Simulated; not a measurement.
# Na8O6Ru2, r2SCAN: a self-consistent calculation at fixed positions

Program: an electronic-structure code (development build), plane waves with its own PAW datasets. The cell is a known structure type with other elements put in, at an estimated volume. It was generated, and needn't be a real material.

## Input

Lengths are in Å, energies in eV and positions fractional. Keys for the starting density, mixing and convergence are left out.

```yaml
crystal:
  lattice:
    - [0.0, 5.81456729, 0.0]
    - [5.55918736, -2.90728364, 0.0]
    - [3.33923458, 0.0, -7.51416215]
  atoms:
    - { symbol: Na, position: [0.304, 0.294, 0.509] }
    - { symbol: Na, position: [0.99, 0.294, 0.009] }
    - { symbol: O, position: [0.335, 0.664, 0.87] }
    - { symbol: O, position: [0.329, 0.664, 0.37] }
    - { symbol: Na, position: [0.937, 0.566, 0.342] }
    - { symbol: Na, position: [0.629, 0.566, 0.842] }
    - { symbol: Ru, position: [0.6627, 0.0234, 0.7082] }
    - { symbol: Ru, position: [0.3607, 0.0234, 0.2082] }
    - { symbol: O, position: [0.915, 0.936, 0.654] }
    - { symbol: O, position: [0.021, 0.936, 0.154] }
    - { symbol: Na, position: [0.744, 0.846, 0.429] }
    - { symbol: Na, position: [0.102, 0.846, 0.929] }
    - { symbol: O, position: [0.679, 0.326, 0.641] }
    - { symbol: O, position: [0.647, 0.326, 0.141] }
    - { symbol: Na, position: [0.135, 0.694, 0.6] }
    - { symbol: Na, position: [0.559, 0.694, 0.1] }
kpoints:
  mp_grid: { grid: [4, 4, 3], shift: [0.0, 0.0, 0.0] }
magnetization:
  spin_polarized: false
scf:
  occupations: { method: fermi_dirac }
  lower_state_search: "off"
hamiltonian:
  pseudopotentials: { kind: paw }
  xc: r2scan
basis:
  ecutwfc: 500
```

## Result

- Free energy: -27101.8719 eV per cell, -1693.8670 eV per atom (its zero depends on the PAW datasets)
- Energy extrapolated to zero smearing: -27101.7452 eV per cell
- Valence electrons: 140
- k-points at the start of the run: 17
- Spin: not polarised

Electrons near each atom are the smooth valence density's integral over a sphere (radii in Å: Na 1.40, O 0.95, Ru 1.40). The spheres may overlap, only waves up to 11 Å⁻¹ are summed, and the values aren't ionic charges.

| Atom | Electrons |
|---|---|
| Na 1 | 8.49 |
| Na 2 | 8.49 |
| O 3 | 5.66 |
| O 4 | 5.66 |
| Na 5 | 8.69 |
| Na 6 | 8.69 |
| Ru 7 | 15.88 |
| Ru 8 | 15.88 |
| O 9 | 5.73 |
| O 10 | 5.73 |
| Na 11 | 8.44 |
| Na 12 | 8.44 |
| O 13 | 5.77 |
| O 14 | 5.77 |
| Na 15 | 8.39 |
| Na 16 | 8.39 |

Long-wave Fourier components of the smooth valence density, as its integral over the cell times exp(-iG·r), in electrons:

| h k l | d, Å | Re | Im |
|---|---|---|---|
| 0 1 0 | 5.080 | 10.6 | 19.3 |
| 1 0 0 | 5.047 | -5.42 | 4.71 |
| 1 -1 0 | 5.047 | -5.42 | -4.71 |
| 1 0 1 | 4.646 | -16.2 | -1.98 |
| 1 -1 -1 | 4.646 | 16.2 | -1.98 |
| 0 1 2 | 3.862 | -35.5 | -23.4 |
| 1 0 -1 | 3.846 | 12.1 | -2.62 |
| 1 -1 1 | 3.846 | -12.1 | -2.62 |
| 0 0 2 | 3.757 | -3.55 | -11.4 |
| 1 0 2 | 3.355 | 21.3 | -6.10 |
| 1 -1 -2 | 3.355 | 21.3 | 6.10 |
| 1 1 1 | 3.123 | -1.16 | -14.0 |
| 1 -2 -1 | 3.123 | 1.16 | -14.0 |
| 1 1 0 | 2.926 | 6.80 | 4.21 |

This state isn't known to be the ground state.
